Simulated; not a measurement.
# Re2Ga2Si2, PBE: a self-consistent calculation at fixed positions

Program: an electronic-structure code (development build), plane waves with its own PAW datasets. The cell matches entry 4345680 of the Crystallography Open Database, at 1.048 times its volume per atom.

## Input

Lengths are in Å, energies in eV and positions fractional. Keys for the starting density, mixing and convergence are left out.

```yaml
crystal:
  lattice:
    - [3.244411, 0.0, 0.0]
    - [0.0, 3.244411, 0.0]
    - [0.0, 0.0, 8.180605]
  atoms:
    - { symbol: Re, position: [0.75, 0.75, 0.73063] }
    - { symbol: Re, position: [0.25, 0.25, 0.26937] }
    - { symbol: Ga, position: [0.25, 0.25, 0.9146] }
    - { symbol: Ga, position: [0.75, 0.75, 0.0854] }
    - { symbol: Si, position: [0.75, 0.75, 0.4152] }
    - { symbol: Si, position: [0.25, 0.25, 0.5848] }
kpoints:
  mp_grid: { grid: [6, 6, 3], shift: [0.5, 0.5, 0.5] }
magnetization:
  spin_polarized: false
scf:
  occupations: { method: fermi_dirac, width: 0.011 }
  lower_state_search: "off"
hamiltonian:
  pseudopotentials: { kind: paw }
  xc: pbe
basis:
  ecutwfc: 420
```

## Result

- Free energy: -30575.5128 eV per cell, -5095.9188 eV per atom (its zero depends on the PAW datasets)
- Energy extrapolated to zero smearing: -30575.5128 eV per cell
- Valence electrons: 64
- k-points at the start of the run: 12
- Spin: not polarised

Electrons near each atom are the smooth valence density's integral over a sphere (radii in Å: Re 1.40, Ga 1.40, Si 1.40). The spheres may overlap, only waves up to 11 Å⁻¹ are summed, and the values aren't ionic charges.

| Atom | Electrons |
|---|---|
| Re 1 | 13.81 |
| Re 2 | 13.81 |
| Ga 3 | 12.34 |
| Ga 4 | 12.34 |
| Si 5 | 3.81 |
| Si 6 | 3.81 |

Long-wave Fourier components of the smooth valence density, as its integral over the cell times exp(-iG·r), in electrons:

| h k l | d, Å | Re | Im |
|---|---|---|---|
| 0 0 1 | 8.181 | 11.9 | 0.00 |
| 0 0 2 | 4.090 | -8.80 | 0.00 |
| 0 1 1 | 3.016 | -6.07 | 0.00 |
| 0 1 -1 | 3.016 | 6.07 | 0.00 |
| 1 0 1 | 3.016 | -6.07 | 0.00 |
| 1 0 -1 | 3.016 | 6.07 | 0.00 |
| 0 0 3 | 2.727 | 4.74 | 0.00 |
| 0 1 2 | 2.542 | 16.7 | 0.00 |
| 0 1 -2 | 2.542 | -16.7 | 0.00 |
| 1 0 2 | 2.542 | 16.7 | 0.00 |
| 1 0 -2 | 2.542 | -16.7 | 0.00 |
| 1 1 0 | 2.294 | -27.5 | 0.00 |
| 1 -1 0 | 2.294 | 27.5 | 0.00 |
| 1 1 1 | 2.209 | -11.1 | 0.00 |

This state isn't known to be the ground state.
